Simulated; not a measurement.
# Ag2Na6S3, revPBE: a self-consistent calculation at fixed positions

Program: an electronic-structure code (development build), plane waves with its own PAW datasets. The cell is a crystal's, with a point defect. It was generated, and needn't be a real material.

## Input

Lengths are in Å, energies in eV and positions fractional. Keys for the starting density, mixing and convergence are left out.

```yaml
crystal:
  lattice:
    - [0.00977, 0.033244, 7.214826]
    - [6.437069, 0.003057, 0.009039]
    - [3.216664, 6.484078, -3.572569]
  atoms:
    - { symbol: Ag, position: [0.946241, 0.018614, 0.976593] }
    - { symbol: Ag, position: [0.490242, 0.026932, 0.973589] }
    - { symbol: Na, position: [0.272643, 0.488621, 0.014878] }
    - { symbol: Na, position: [0.746471, 0.508999, 0.983866] }
    - { symbol: S, position: [0.135028, 0.143262, 0.277631] }
    - { symbol: S, position: [0.853187, 0.873054, 0.736079] }
    - { symbol: S, position: [0.627289, 0.570749, 0.277038] }
    - { symbol: Na, position: [0.480596, 0.774121, 0.504] }
    - { symbol: Na, position: [0.023329, 0.209227, 0.536486] }
    - { symbol: Na, position: [0.54557, 0.254874, 0.550838] }
    - { symbol: Na, position: [0.969369, 0.781428, 0.460349] }
kpoints:
  mp_grid: { grid: [3, 3, 3], shift: [0.0, 0.0, 0.5] }
magnetization:
  spin_polarized: false
scf:
  occupations: { method: cold, width: 0.0538 }
  lower_state_search: "off"
hamiltonian:
  pseudopotentials: { kind: paw }
  xc: revpbe
total_charge: -2
basis:
  ecutwfc: 420
```

## Result

- Free energy: -26833.0897 eV per cell, -2439.3718 eV per atom (its zero depends on the PAW datasets)
- Energy extrapolated to zero smearing: -26833.0891 eV per cell
- Valence electrons: 112
- k-points at the start of the run: 14
- Spin: not polarised

Electrons near each atom are the smooth valence density's integral over a sphere (radii in Å: Ag 1.40, Na 1.40, S 1.32). The spheres may overlap, only waves up to 11 Å⁻¹ are summed, and the values aren't ionic charges.

| Atom | Electrons |
|---|---|
| Ag 1 | 18.09 |
| Ag 2 | 17.96 |
| Na 3 | 8.26 |
| Na 4 | 8.27 |
| S 5 | 5.33 |
| S 6 | 5.45 |
| S 7 | 5.32 |
| Na 8 | 8.30 |
| Na 9 | 8.32 |
| Na 10 | 8.37 |
| Na 11 | 8.29 |

Long-wave Fourier components of the smooth valence density, as its integral over the cell times exp(-iG·r), in electrons:

| h k l | d, Å | Re | Im |
|---|---|---|---|
| 0 0 1 | 6.499 | 16.4 | 3.15 |
| 1 0 0 | 6.333 | 0.62 | 10.3 |
| 1 0 -1 | 6.283 | 3.78 | 2.77 |
| 0 1 1 | 5.771 | 14.0 | 4.73 |
| 0 1 0 | 5.766 | 24.0 | -3.26 |
| 1 1 0 | 4.810 | 2.99 | 0.62 |
| 1 -1 -1 | 4.797 | -0.68 | 8.52 |
| 1 1 1 | 3.879 | -11.8 | 5.78 |
| 1 -1 0 | 3.869 | 14.0 | 2.09 |
| 1 1 -1 | 3.853 | 6.15 | 7.12 |
| 1 -1 -2 | 3.849 | -12.9 | 2.79 |
| 1 0 1 | 3.730 | -7.19 | 1.82 |
| 1 0 -2 | 3.699 | -0.59 | -1.48 |
| 2 0 -1 | 3.607 | -4.87 | 9.02 |

This state isn't known to be the ground state.
